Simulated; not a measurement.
# Lu2Sr2Pd2S5Ag, PBEsol: a self-consistent calculation at fixed positions

Program: an electronic-structure code (development build), plane waves with its own PAW datasets. The cell is a crystal's, with a point defect. It was generated, and needn't be a real material.

## Input

Lengths are in Å, energies in eV and positions fractional. Keys for the starting density, mixing and convergence are left out.

```yaml
crystal:
  lattice:
    - [3.83452, 0.122665, 0.017538]
    - [1.714173, -6.284247, 0.076834]
    - [-0.044933, 0.105333, -9.597975]
  atoms:
    - { symbol: Lu, position: [0.045466, 0.968082, 0.020594] }
    - { symbol: Lu, position: [0.009026, 0.010303, 0.486155] }
    - { symbol: Sr, position: [0.734095, 0.495608, 0.765315] }
    - { symbol: Sr, position: [0.272528, 0.492791, 0.270712] }
    - { symbol: Pd, position: [0.513897, 0.063441, 0.740164] }
    - { symbol: Pd, position: [0.513297, 0.944365, 0.2414] }
    - { symbol: S, position: [0.378473, 0.22984, 0.939424] }
    - { symbol: Ag, position: [0.651755, 0.711334, 0.438825] }
    - { symbol: S, position: [0.630913, 0.722517, 0.050588] }
    - { symbol: S, position: [0.394657, 0.277274, 0.535341] }
    - { symbol: S, position: [0.080844, 0.859062, 0.74715] }
    - { symbol: S, position: [0.935186, 0.133887, 0.25229] }
kpoints:
  mp_grid: { grid: [5, 3, 2], shift: [0.0, 0.5, 0.0] }
magnetization:
  spin_polarized: false
scf:
  occupations: { method: fermi_dirac }
  lower_state_search: "off"
hamiltonian:
  pseudopotentials: { kind: paw }
  xc: pbesol
basis:
  ecutwfc: 420
```

## Result

- Free energy: -61981.2588 eV per cell, -5165.1049 eV per atom (its zero depends on the PAW datasets)
- Energy extrapolated to zero smearing: -61981.1938 eV per cell
- Valence electrons: 155
- k-points at the start of the run: 16
- Spin: not polarised

Electrons near each atom are the smooth valence density's integral over a sphere (radii in Å: Lu 1.40, Sr 1.40, Pd 1.40, S 1.32, Ag 1.40). The spheres may overlap, only waves up to 11 Å⁻¹ are summed, and the values aren't ionic charges.

| Atom | Electrons |
|---|---|
| Lu 1 | 23.30 |
| Lu 2 | 23.22 |
| Sr 3 | 8.06 |
| Sr 4 | 8.14 |
| Pd 5 | 17.78 |
| Pd 6 | 17.92 |
| S 7 | 5.60 |
| Ag 8 | 18.36 |
| S 9 | 5.61 |
| S 10 | 5.48 |
| S 11 | 5.58 |
| S 12 | 5.87 |

Long-wave Fourier components of the smooth valence density, as its integral over the cell times exp(-iG·r), in electrons:

| h k l | d, Å | Re | Im |
|---|---|---|---|
| 0 0 1 | 9.596 | -12.5 | -10.4 |
| 0 1 0 | 6.335 | 60.0 | 13.5 |
| 0 1 -1 | 5.341 | -10.9 | -0.58 |
| 0 1 1 | 5.234 | 18.4 | -7.29 |
| 0 0 2 | 4.798 | 11.2 | 7.59 |
| 0 1 -2 | 3.866 | 21.3 | 19.2 |
| 0 1 2 | 3.785 | 10.4 | 2.00 |
| 1 0 0 | 3.732 | -0.45 | 5.18 |
| 1 1 0 | 3.602 | 5.16 | -9.67 |
| 1 0 -1 | 3.482 | 7.19 | -9.71 |
| 1 0 1 | 3.474 | 2.61 | -12.8 |
| 1 1 -1 | 3.390 | 13.4 | 5.15 |
| 1 1 1 | 3.354 | -2.33 | 5.23 |
| 0 0 3 | 3.199 | -4.20 | -21.5 |

This state isn't known to be the ground state.
